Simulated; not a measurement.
# Ge4Tb4, PBE: a self-consistent calculation at fixed positions

Program: an electronic-structure code (development build), plane waves with its own PAW datasets. The cell matches entry 1539241 of the Crystallography Open Database, at 1.008 times its volume per atom.

## Input

Lengths are in Å, energies in eV and positions fractional. Keys for the starting density, mixing and convergence are left out.

```yaml
crystal:
  lattice:
    - [8.59437841, 0.0, 0.0]
    - [0.0, 10.70685776, 0.0]
    - [0.0, 0.0, -7.86645925]
  atoms:
    - { symbol: Ge, position: [0.0, 0.41, 0.75] }
    - { symbol: Ge, position: [0.5, 0.91, 0.75] }
    - { symbol: Ge, position: [0.0, 0.59, 0.25] }
    - { symbol: Ge, position: [0.5, 0.09, 0.25] }
    - { symbol: Tb, position: [0.0, 0.1418, 0.75] }
    - { symbol: Tb, position: [0.5, 0.6418, 0.75] }
    - { symbol: Tb, position: [0.0, 0.8582, 0.25] }
    - { symbol: Tb, position: [0.5, 0.3582, 0.25] }
kpoints:
  mp_grid: { grid: [2, 2, 3], shift: [0.5, 0.5, 0.5] }
magnetization:
  spin_polarized: true
scf:
  occupations: { method: methfessel_paxton, width: 0.0292 }
hamiltonian:
  pseudopotentials: { kind: paw }
  xc: pbe
basis:
  ecutwfc: 420
```

## Result

- Free energy: -56939.7003 eV per cell, -7117.4625 eV per atom (its zero depends on the PAW datasets)
- Energy extrapolated to zero smearing: -56939.6989 eV per cell
- Valence electrons: 132
- k-points at the start of the run: 6 (the crystal's symmetry wasn't imposed)
- Spin: collinear
- Total spin moment of the cell: about 0.0 μB

Electrons near each atom are the smooth valence density's integral over a sphere (radii in Å: Ge 1.40, Tb 1.40). The spheres may overlap, only waves up to 11 Å⁻¹ are summed, and the values aren't ionic charges. The spin moments are the program's own, from other spheres that don't overlap.

| Atom | Electrons | Spin moment, μB |
|---|---|---|
| Ge 1 | 12.47 | 0.56 |
| Ge 2 | 12.47 | 0.56 |
| Ge 3 | 12.47 | -0.56 |
| Ge 4 | 12.47 | -0.56 |
| Tb 5 | 16.66 | 5.53 |
| Tb 6 | 16.66 | 5.53 |
| Tb 7 | 16.66 | -5.53 |
| Tb 8 | 16.66 | -5.53 |

Long-wave Fourier components of the smooth valence density, as its integral over the cell times exp(-iG·r), in electrons:

| h k l | d, Å | Re | Im |
|---|---|---|---|
| 1 1 0 | 6.702 | -2.08 | 0.00 |
| 1 -1 0 | 6.702 | -2.08 | 0.00 |
| 0 2 0 | 5.353 | 7.48 | 0.00 |
| 1 1 1 | 5.102 | 73.4 | 0.00 |
| 1 1 -1 | 5.102 | -73.4 | 0.00 |
| 1 -1 1 | 5.102 | -73.4 | 0.00 |
| 1 -1 -1 | 5.102 | 73.4 | 0.00 |
| 0 2 1 | 4.426 | 14.3 | 0.00 |
| 0 2 -1 | 4.426 | -14.3 | 0.00 |
| 2 0 0 | 4.297 | 103 | 0.00 |
| 1 2 1 | 3.935 | 0.02 | 0.00 |
| 1 2 -1 | 3.935 | 0.02 | 0.00 |
| 1 -2 1 | 3.935 | -0.02 | 0.00 |
| 1 -2 -1 | 3.935 | -0.02 | 0.00 |

This state isn't known to be the ground state. An open f shell has many self-consistent states, and a run often ends in a higher one.
